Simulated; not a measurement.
# SNa2, r2SCAN: a self-consistent calculation at fixed positions

Program: an electronic-structure code (development build), plane waves with its own PAW datasets. The cell is a known structure type with other elements put in, at an estimated volume. It was generated, and needn't be a real material.

## Input

Lengths are in Å, energies in eV and positions fractional. Keys for the starting density, mixing and convergence are left out.

```yaml
crystal:
  lattice:
    - [0.0, 3.318642, 3.318642]
    - [3.318642, 0.0, 3.318642]
    - [3.318642, 3.318642, 0.0]
  atoms:
    - { symbol: S, position: [0.0, 0.0, 0.0] }
    - { symbol: Na, position: [0.25, 0.25, 0.25] }
    - { symbol: Na, position: [0.75, 0.75, 0.75] }
kpoints:
  mp_grid: { grid: [5, 5, 5], shift: [0.0, 0.0, 0.0] }
magnetization:
  spin_polarized: false
scf:
  occupations: { method: cold, width: 0.0233 }
  lower_state_search: "off"
hamiltonian:
  pseudopotentials: { kind: paw }
  xc: r2scan
basis:
  ecutwfc: 500
```

## Result

- Free energy: -3886.8442 eV per cell, -1295.6147 eV per atom (its zero depends on the PAW datasets)
- Energy extrapolated to zero smearing: -3886.8442 eV per cell
- Valence electrons: 24
- k-points at the start of the run: 10
- Spin: not polarised

Electrons near each atom are the smooth valence density's integral over a sphere (radii in Å: S 1.32, Na 1.40). The spheres may overlap, only waves up to 11 Å⁻¹ are summed, and the values aren't ionic charges.

| Atom | Electrons |
|---|---|
| S 1 | 5.31 |
| Na 2 | 8.27 |
| Na 3 | 8.27 |

Long-wave Fourier components of the smooth valence density, as its integral over the cell times exp(-iG·r), in electrons:

| h k l | d, Å | Re | Im |
|---|---|---|---|
| 0 1 0 | 3.832 | 3.87 | 0.00 |
| 1 0 0 | 3.832 | 3.87 | 0.00 |
| 0 0 1 | 3.832 | 3.87 | 0.00 |
| 1 1 1 | 3.832 | 3.87 | 0.00 |
| 0 1 1 | 3.319 | -10.7 | 0.00 |
| 1 0 1 | 3.319 | -10.7 | 0.00 |
| 1 1 0 | 3.319 | -10.7 | 0.00 |
| 1 -1 0 | 2.347 | 13.3 | 0.00 |
| 0 1 -1 | 2.347 | 13.3 | 0.00 |
| 1 0 -1 | 2.347 | 13.3 | 0.00 |
| 1 1 2 | 2.347 | 13.3 | 0.00 |
| 1 2 1 | 2.347 | 13.3 | 0.00 |
| 2 1 1 | 2.347 | 13.3 | 0.00 |
| 1 -1 1 | 2.001 | 0.69 | 0.00 |

This state isn't known to be the ground state.
